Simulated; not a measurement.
# NiN2Br2, a composed functional: a self-consistent calculation at fixed positions

Program: an electronic-structure code (development build), plane waves with its own PAW datasets. The cell is a known structure type with other elements put in, at an estimated volume. It was generated, and needn't be a real material.

## Input

Lengths are in Å, energies in eV and positions fractional. Keys for the starting density, mixing and convergence are left out.

```yaml
crystal:
  lattice:
    - [4.10837663, 4.10837663, 0.0]
    - [4.10837663, -4.10837663, 0.0]
    - [0.0, 0.0, -3.96902876]
  atoms:
    - { symbol: Ni, position: [0.0, 0.0, 0.0], spin: 2.0 }
    - { symbol: "N", position: [0.25, 0.75, 0.0] }
    - { symbol: "N", position: [0.75, 0.25, 0.0] }
    - { symbol: Br, position: [0.233, 0.233, 0.5] }
    - { symbol: Br, position: [0.767, 0.767, 0.5] }
kpoints:
  mp_grid: { grid: [3, 3, 5], shift: [0, 0, 0] }
magnetization:
  spin_polarized: true
scf:
  occupations: { method: fermi_dirac }
hamiltonian:
  pseudopotentials: { kind: paw }
  xc: { preset: r2scan0, exx: 0.369 }
basis:
  ecutwfc: 500
```

## Result

- Free energy: -12188.5334 eV per cell, -2437.7067 eV per atom (its zero depends on the PAW datasets)
- Energy extrapolated to zero smearing: -12188.5334 eV per cell
- Valence electrons: 42
- k-points at the start of the run: 12
- Spin: collinear
- Total spin moment of the cell: about -4.0 μB

Electrons near each atom are the smooth valence density's integral over a sphere (radii in Å: Ni 1.38, N 1.02, Br 1.40). The spheres may overlap, only waves up to 11 Å⁻¹ are summed, and the values aren't ionic charges. The spin moments are the program's own, from other spheres that don't overlap.

| Atom | Electrons | Spin moment, μB |
|---|---|---|
| Ni 1 | 16.95 | 1.63 |
| N 2 | 4.11 | -2.17 |
| N 3 | 4.11 | -2.17 |
| Br 4 | 6.03 | -0.07 |
| Br 5 | 6.03 | -0.07 |

Long-wave Fourier components of the smooth valence density, as its integral over the cell times exp(-iG·r), in electrons:

| h k l | d, Å | Re | Im |
|---|---|---|---|
| 0 1 0 | 5.810 | 17.5 | 0.00 |
| 1 0 0 | 5.810 | 17.5 | 0.00 |
| 1 1 0 | 4.108 | 14.0 | 0.00 |
| 1 -1 0 | 4.108 | 16.0 | 0.00 |
| 0 0 1 | 3.969 | 13.7 | 0.00 |
| 0 1 1 | 3.277 | 13.2 | 0.00 |
| 0 1 -1 | 3.277 | 13.2 | 0.00 |
| 1 0 1 | 3.277 | 13.2 | 0.00 |
| 1 0 -1 | 3.277 | 13.2 | 0.00 |
| 0 2 0 | 2.905 | 1.93 | 0.00 |
| 2 0 0 | 2.905 | 1.93 | 0.00 |
| 1 1 1 | 2.854 | 24.1 | 0.00 |
| 1 1 -1 | 2.854 | 24.1 | 0.00 |
| 1 -1 1 | 2.854 | 1.93 | 0.00 |

This state isn't known to be the ground state.
